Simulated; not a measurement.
# Li2Ca2O6, r2SCAN: a self-consistent calculation at fixed positions

Program: an electronic-structure code (development build), plane waves with its own PAW datasets. The cell is a known structure type with other elements put in, then strained and with its atoms displaced. It was generated, and needn't be a real material.

## Input

Lengths are in Å, energies in eV and positions fractional. Keys for the starting density, mixing and convergence are left out.

```yaml
crystal:
  lattice:
    - [2.166629, -4.852836, 0.010994]
    - [-0.016445, 2.911273, -4.467731]
    - [6.346967, -0.084034, -0.030837]
  atoms:
    - { symbol: Li, position: [0.004106, 0.001948, 0.997439] }
    - { symbol: Li, position: [0.995759, 0.500351, 0.500121] }
    - { symbol: Ca, position: [0.499059, 0.74982, 0.752242] }
    - { symbol: Ca, position: [0.492047, 0.241282, 0.25529] }
    - { symbol: O, position: [0.979348, 0.748738, 0.754802] }
    - { symbol: O, position: [0.4956, 0.23248, 0.748625] }
    - { symbol: O, position: [0.015809, 0.2604, 0.749995] }
    - { symbol: O, position: [0.019411, 0.2596, 0.24366] }
    - { symbol: O, position: [0.495426, 0.758867, 0.249466] }
    - { symbol: O, position: [0.000578, 0.743144, 0.251268] }
kpoints:
  mp_grid: { grid: [5, 4, 3], shift: [0.5, 0.5, 0.5] }
magnetization:
  spin_polarized: false
scf:
  occupations: { method: cold, width: 0.0141 }
  lower_state_search: "off"
hamiltonian:
  pseudopotentials: { kind: paw }
  xc: r2scan
basis:
  ecutwfc: 500
```

## Result

- Free energy: -7460.0305 eV per cell, -746.0030 eV per atom (its zero depends on the PAW datasets)
- Energy extrapolated to zero smearing: -7460.0306 eV per cell
- Valence electrons: 62
- k-points at the start of the run: 30
- Spin: not polarised

Electrons near each atom are the smooth valence density's integral over a sphere (radii in Å: Li 1.40, Ca 1.40, O 0.95). The spheres may overlap, only waves up to 11 Å⁻¹ are summed, and the values aren't ionic charges.

| Atom | Electrons |
|---|---|
| Li 1 | 3.49 |
| Li 2 | 3.49 |
| Ca 3 | 8.22 |
| Ca 4 | 8.22 |
| O 5 | 5.36 |
| O 6 | 5.36 |
| O 7 | 5.36 |
| O 8 | 5.36 |
| O 9 | 5.35 |
| O 10 | 5.36 |

Long-wave Fourier components of the smooth valence density, as its integral over the cell times exp(-iG·r), in electrons:

| h k l | d, Å | Re | Im |
|---|---|---|---|
| 0 0 1 | 5.563 | 0.17 | 0.05 |
| 0 1 0 | 4.455 | 0.33 | 0.03 |
| 1 -1 0 | 4.440 | -0.05 | -0.07 |
| 1 0 1 | 4.431 | -0.66 | -0.12 |
| 1 -1 1 | 4.046 | 1.01 | 1.28 |
| 1 0 0 | 4.030 | 0.98 | -1.16 |
| 0 1 1 | 4.025 | 1.02 | 0.34 |
| 0 1 -1 | 3.105 | 6.42 | 0.14 |
| 1 0 2 | 3.087 | 6.42 | 0.61 |
| 1 -1 -1 | 3.086 | 6.50 | -0.23 |
| 0 0 2 | 2.782 | -31.7 | 0.45 |
| 1 -1 2 | 2.711 | 0.82 | -0.02 |
| 1 0 -1 | 2.703 | 1.23 | -0.09 |
| 0 1 2 | 2.695 | -0.72 | 0.02 |

This state isn't known to be the ground state.
